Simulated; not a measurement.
# Fe2F4, revPBE with spin-orbit coupling: a self-consistent calculation at fixed positions

Program: an electronic-structure code (development build), plane waves with its own PAW datasets. The cell is a known structure type with other elements put in, at an estimated volume. It was generated, and needn't be a real material.

## Input

Lengths are in Å, energies in eV and positions fractional. Keys for the starting density, mixing and convergence are left out.

```yaml
crystal:
  lattice:
    - [2.499305, 2.499305, 4.99861]
    - [-2.499305, 2.499305, 0.0]
    - [2.499305, 2.499305, 0.0]
  atoms:
    - { symbol: Fe, position: [0.0, 0.0, 0.0], spin: 4, spin_axis: [1.0, 0.0, 0.0] }
    - { symbol: Fe, position: [0.5, 0.5, 0.0], spin: 4, spin_axis: [-0.5, 0.86602, 0.0] }
    - { symbol: F, position: [0.25, 0.0, 0.25] }
    - { symbol: F, position: [0.75, 0.5, 0.25] }
    - { symbol: F, position: [0.25, 0.5, 0.75] }
    - { symbol: F, position: [0.75, 0.0, 0.75] }
kpoints:
  mp_grid: { grid: [4, 5, 6], shift: [0.5, 0.5, 0.5] }
magnetization:
  noncollinear: true
  spin_orbit: true
scf:
  occupations: { method: fermi_dirac, width: 0.0324 }
hamiltonian:
  pseudopotentials: { kind: paw_fr }
  xc: revpbe
basis:
  ecutwfc: 420
```

## Result

- Free energy: -12207.1112 eV per cell, -2034.5185 eV per atom (its zero depends on the PAW datasets)
- Energy extrapolated to zero smearing: -12207.0947 eV per cell
- Valence electrons: 60
- k-points at the start of the run: 60
- Spin: spinor wavefunctions
- Total spin moment of the cell: about (0.1, 0.2, 0.0) μB

Electrons near each atom are the smooth valence density's integral over a sphere (radii in Å: Fe 1.40, F 0.96). The spheres may overlap, only waves up to 11 Å⁻¹ are summed, and the values aren't ionic charges. The spin moments are the program's own, under a smooth weight round each atom that overlaps its neighbours', so an atom can show some of a neighbour's spin and they needn't add up to the total.

| Atom | Electrons | Spin moment (x, y, z), μB |
|---|---|---|
| Fe 1 | 15.22 | 2.96, -1.78, 0.00 |
| Fe 2 | 15.22 | -2.85, 1.96, 0.00 |
| F 3 | 6.76 | 0.01, 0.01, 0.00 |
| F 4 | 6.76 | 0.01, 0.01, 0.00 |
| F 5 | 6.76 | 0.01, 0.01, 0.00 |
| F 6 | 6.76 | 0.01, 0.01, 0.00 |

Long-wave Fourier components of the smooth valence density, as the integral over the cell of the density times exp(-iG·r), in electrons:

| h k l | d, Å | Re | Im |
|---|---|---|---|
| 0 0 1 | 2.886 | 22.2 | 0.00 |
| 1 1 0 | 2.886 | 22.2 | 0.00 |
| 1 -1 0 | 2.886 | 22.2 | 0.00 |
| 2 0 1 | 2.886 | 22.2 | 0.00 |
| 1 1 1 | 2.499 | 0.81 | 0.00 |
| 1 -1 1 | 2.499 | 0.81 | 0.00 |
| 2 0 0 | 2.499 | 0.49 | 0.00 |
| 0 2 0 | 1.767 | 29.0 | 0.00 |
| 1 1 -1 | 1.767 | 28.6 | 0.00 |
| 1 -1 -1 | 1.767 | 28.6 | 0.00 |
| 2 0 2 | 1.767 | 29.0 | 0.00 |
| 3 1 1 | 1.767 | 28.6 | 0.00 |
| 3 -1 1 | 1.767 | 28.6 | 0.00 |
| 0 2 1 | 1.507 | 12.3 | 0.00 |

A later search on this cell and these settings reached a state 3.5 meV per atom lower, so the state above isn't the ground state.
